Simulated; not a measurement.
# Rb2Hg2F6, PBE: a self-consistent calculation at fixed positions

Program: an electronic-structure code (development build), plane waves with its own PAW datasets. The cell is strained, with displaced atoms. It was generated, and needn't be a real material.

## Input

Lengths are in Å, energies in eV and positions fractional. Keys for the starting density, mixing and convergence are left out.

```yaml
crystal:
  lattice:
    - [4.466816, 0.00248, -4.434986]
    - [0.026349, 4.436446, 0.02387]
    - [4.479026, 0.050219, 4.447196]
  atoms:
    - { symbol: Rb, position: [0.984476, 0.974189, 0.012401] }
    - { symbol: Rb, position: [0.523473, 0.964783, 0.515215] }
    - { symbol: Hg, position: [0.993452, 0.483823, 0.530699] }
    - { symbol: Hg, position: [0.479669, 0.484702, 0.992103] }
    - { symbol: F, position: [0.244575, 0.42141, 0.736828] }
    - { symbol: F, position: [0.727463, 0.485456, 0.28184] }
    - { symbol: F, position: [0.988596, 0.00897, 0.501653] }
    - { symbol: F, position: [0.540186, 0.031985, 0.999675] }
    - { symbol: F, position: [0.221979, 0.49031, 0.234781] }
    - { symbol: F, position: [0.752187, 0.485189, 0.739858] }
kpoints:
  mp_grid: { grid: [3, 4, 3], shift: [0.5, 0.5, 0.0] }
magnetization:
  spin_polarized: false
scf:
  occupations: { method: fermi_dirac }
  lower_state_search: "off"
hamiltonian:
  pseudopotentials: { kind: paw }
  xc: pbe
basis:
  ecutwfc: 420
```

## Result

- Free energy: -39013.4119 eV per cell, -3901.3412 eV per atom (its zero depends on the PAW datasets)
- Energy extrapolated to zero smearing: -39013.4113 eV per cell
- Valence electrons: 100
- k-points at the start of the run: 18
- Spin: not polarised

Electrons near each atom are the smooth valence density's integral over a sphere (radii in Å: Rb 1.40, Hg 1.40, F 0.96). The spheres may overlap, only waves up to 11 Å⁻¹ are summed, and the values aren't ionic charges.

| Atom | Electrons |
|---|---|
| Rb 1 | 7.45 |
| Rb 2 | 7.45 |
| Hg 3 | 18.74 |
| Hg 4 | 18.53 |
| F 5 | 6.72 |
| F 6 | 6.66 |
| F 7 | 6.70 |
| F 8 | 6.70 |
| F 9 | 6.66 |
| F 10 | 6.73 |

Long-wave Fourier components of the smooth valence density, as the integral over the cell of the density times exp(-iG·r), in electrons:

| h k l | d, Å | Re | Im |
|---|---|---|---|
| 0 0 1 | 6.311 | -1.41 | 4.49 |
| 1 0 0 | 6.294 | 0.93 | 2.50 |
| 1 0 1 | 4.473 | -31.5 | -2.23 |
| 1 0 -1 | 4.441 | -31.2 | -4.84 |
| 0 1 0 | 4.436 | -31.5 | -6.98 |
| 0 1 1 | 3.657 | 3.92 | -3.37 |
| 1 1 0 | 3.627 | -2.31 | 3.98 |
| 1 -1 0 | 3.625 | 1.98 | 3.28 |
| 0 1 -1 | 3.602 | -1.68 | 1.83 |
| 1 1 1 | 3.168 | 24.2 | 5.19 |
| 0 0 2 | 3.155 | 23.0 | -5.73 |
| 1 -1 -1 | 3.155 | 22.4 | -0.76 |
| 2 0 0 | 3.147 | 22.6 | -1.81 |
| 1 -1 1 | 3.131 | 22.7 | -1.24 |

This state isn't known to be the ground state.
